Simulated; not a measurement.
# Os4Th2, a composed functional: a self-consistent calculation at fixed positions

Program: an electronic-structure code (development build), plane waves with its own PAW datasets. The cell matches entry 1523003 of the Crystallography Open Database, at 1.030 times its volume per atom.

## Input

Lengths are in Å, energies in eV and positions fractional. Keys for the starting density, mixing and convergence are left out.

```yaml
crystal:
  lattice:
    - [0.0, 3.895231, 3.895231]
    - [3.895231, 0.0, 3.895231]
    - [3.895231, 3.895231, 0.0]
  atoms:
    - { symbol: Os, position: [0.625, 0.625, 0.625] }
    - { symbol: Os, position: [0.125, 0.625, 0.625] }
    - { symbol: Os, position: [0.625, 0.625, 0.125] }
    - { symbol: Os, position: [0.625, 0.125, 0.625] }
    - { symbol: Th, position: [0.0, 0.0, 0.0] }
    - { symbol: Th, position: [0.25, 0.25, 0.25] }
kpoints:
  mp_grid: { grid: [4, 4, 4], shift: [0.0, 0.0, 0.0] }
magnetization:
  spin_polarized: false
scf:
  occupations: { method: cold, width: 0.1342 }
  lower_state_search: "off"
hamiltonian:
  pseudopotentials: { kind: paw }
  xc: { exchange: rpw86, correlation: pbe }
basis:
  ecutwfc: 420
```

## Result

- Free energy: -72502.9079 eV per cell, -12083.8180 eV per atom (its zero depends on the PAW datasets)
- Energy extrapolated to zero smearing: -72502.9025 eV per cell
- Valence electrons: 88
- k-points at the start of the run: 8
- Spin: not polarised

Electrons near each atom are the smooth valence density's integral over a sphere (radii in Å: Os 1.40, Th 1.40). The spheres may overlap, only waves up to 11 Å⁻¹ are summed, and the values aren't ionic charges.

| Atom | Electrons |
|---|---|
| Os 1 | 14.89 |
| Os 2 | 14.89 |
| Os 3 | 14.89 |
| Os 4 | 14.89 |
| Th 5 | 8.68 |
| Th 6 | 8.68 |

Long-wave Fourier components of the smooth valence density, as its integral over the cell times exp(-iG·r), in electrons:

| h k l | d, Å | Re | Im |
|---|---|---|---|
| 0 0 1 | 4.498 | -10.4 | 10.4 |
| 0 1 0 | 4.498 | -10.4 | 10.4 |
| 1 0 0 | 4.498 | -10.4 | 10.4 |
| 1 1 1 | 4.498 | -10.4 | -10.4 |
| 1 2 1 | 2.754 | 6.13 | 0.00 |
| 2 1 1 | 2.754 | 6.13 | 0.00 |
| 0 1 -1 | 2.754 | 6.13 | 0.00 |
| 1 0 -1 | 2.754 | 6.13 | 0.00 |
| 1 1 2 | 2.754 | 6.13 | 0.00 |
| 1 -1 0 | 2.754 | 6.13 | 0.00 |
| 0 1 2 | 2.349 | 11.5 | 11.5 |
| 0 2 1 | 2.349 | 11.5 | 11.5 |
| 1 0 2 | 2.349 | 11.5 | 11.5 |
| 1 1 -1 | 2.349 | 11.5 | -11.5 |

This state isn't known to be the ground state.
